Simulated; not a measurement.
# Ni2Si2O8, a composed functional: a self-consistent calculation at fixed positions

Program: an electronic-structure code (development build), plane waves with its own PAW datasets. The cell is a known structure type with other elements put in, then strained and with its atoms displaced. It was generated, and needn't be a real material.

## Input

Lengths are in Å, energies in eV and positions fractional. Keys for the starting density, mixing and convergence are left out.

```yaml
crystal:
  lattice:
    - [-3.185461, 3.105885, 2.880676]
    - [3.128194, -3.059703, 2.764519]
    - [3.186036, 3.060279, -2.828821]
  atoms:
    - { symbol: Ni, position: [0.850796, 0.119157, 0.756683] }
    - { symbol: Ni, position: [0.12923, 0.882411, 0.258597] }
    - { symbol: Si, position: [0.380971, 0.641584, 0.749973] }
    - { symbol: Si, position: [0.623297, 0.379283, 0.253285] }
    - { symbol: O, position: [0.263253, 0.18995, 0.063569] }
    - { symbol: O, position: [0.223065, 0.659457, 0.938561] }
    - { symbol: O, position: [0.627535, 0.191428, 0.426853] }
    - { symbol: O, position: [0.194581, 0.259121, 0.56041] }
    - { symbol: O, position: [0.733231, 0.796811, 0.927649] }
    - { symbol: O, position: [0.786112, 0.735803, 0.414926] }
    - { symbol: O, position: [0.388985, 0.801271, 0.587956] }
    - { symbol: O, position: [0.807448, 0.390487, 0.073517] }
kpoints:
  mp_grid: { grid: [4, 4, 4], shift: [0.0, 0.0, 0.0] }
magnetization:
  spin_polarized: false
scf:
  occupations: { method: methfessel_paxton, width: 0.0843 }
  lower_state_search: "off"
hamiltonian:
  pseudopotentials: { kind: paw }
  xc:
    exchange: { pbe: { weight: 1.0, kappa: 0.609, mu: 0.1898 } }
    correlation: lyp
basis:
  ecutwfc: 420
```

## Result

- Free energy: -17421.6204 eV per cell, -1451.8017 eV per atom (its zero depends on the PAW datasets)
- Energy extrapolated to zero smearing: -17421.6201 eV per cell
- Valence electrons: 92
- k-points at the start of the run: 36
- Spin: not polarised

Electrons near each atom are the smooth valence density's integral over a sphere (radii in Å: Ni 1.38, Si 1.40, O 0.95). The spheres may overlap, only waves up to 11 Å⁻¹ are summed, and the values aren't ionic charges.

| Atom | Electrons |
|---|---|
| Ni 1 | 17.72 |
| Ni 2 | 17.72 |
| Si 3 | 10.47 |
| Si 4 | 9.51 |
| O 5 | 5.82 |
| O 6 | 5.83 |
| O 7 | 5.86 |
| O 8 | 5.74 |
| O 9 | 5.85 |
| O 10 | 5.84 |
| O 11 | 6.05 |
| O 12 | 5.82 |

Long-wave Fourier components of the smooth valence density, as its integral over the cell times exp(-iG·r), in electrons:

| h k l | d, Å | Re | Im |
|---|---|---|---|
| 0 0 1 | 4.412 | 0.31 | -0.36 |
| 1 -1 0 | 4.410 | -0.88 | 0.21 |
| 1 0 -1 | 4.251 | 18.3 | 2.70 |
| 1 0 0 | 4.198 | 13.6 | 1.54 |
| 0 1 0 | 4.166 | 19.0 | 1.42 |
| 0 1 -1 | 4.129 | -15.8 | -0.22 |
| 1 -1 -1 | 3.157 | 35.5 | 2.18 |
| 1 -1 1 | 3.083 | -36.0 | -2.59 |
| 1 1 -1 | 2.822 | 3.29 | -1.50 |
| 2 -1 -1 | 2.541 | 4.85 | 2.86 |
| 1 0 -2 | 2.526 | -4.85 | -3.36 |
| 2 -1 0 | 2.510 | -8.56 | -2.91 |
| 0 1 1 | 2.505 | 5.70 | 1.02 |
| 1 0 1 | 2.493 | -7.96 | -1.71 |

This state isn't known to be the ground state.
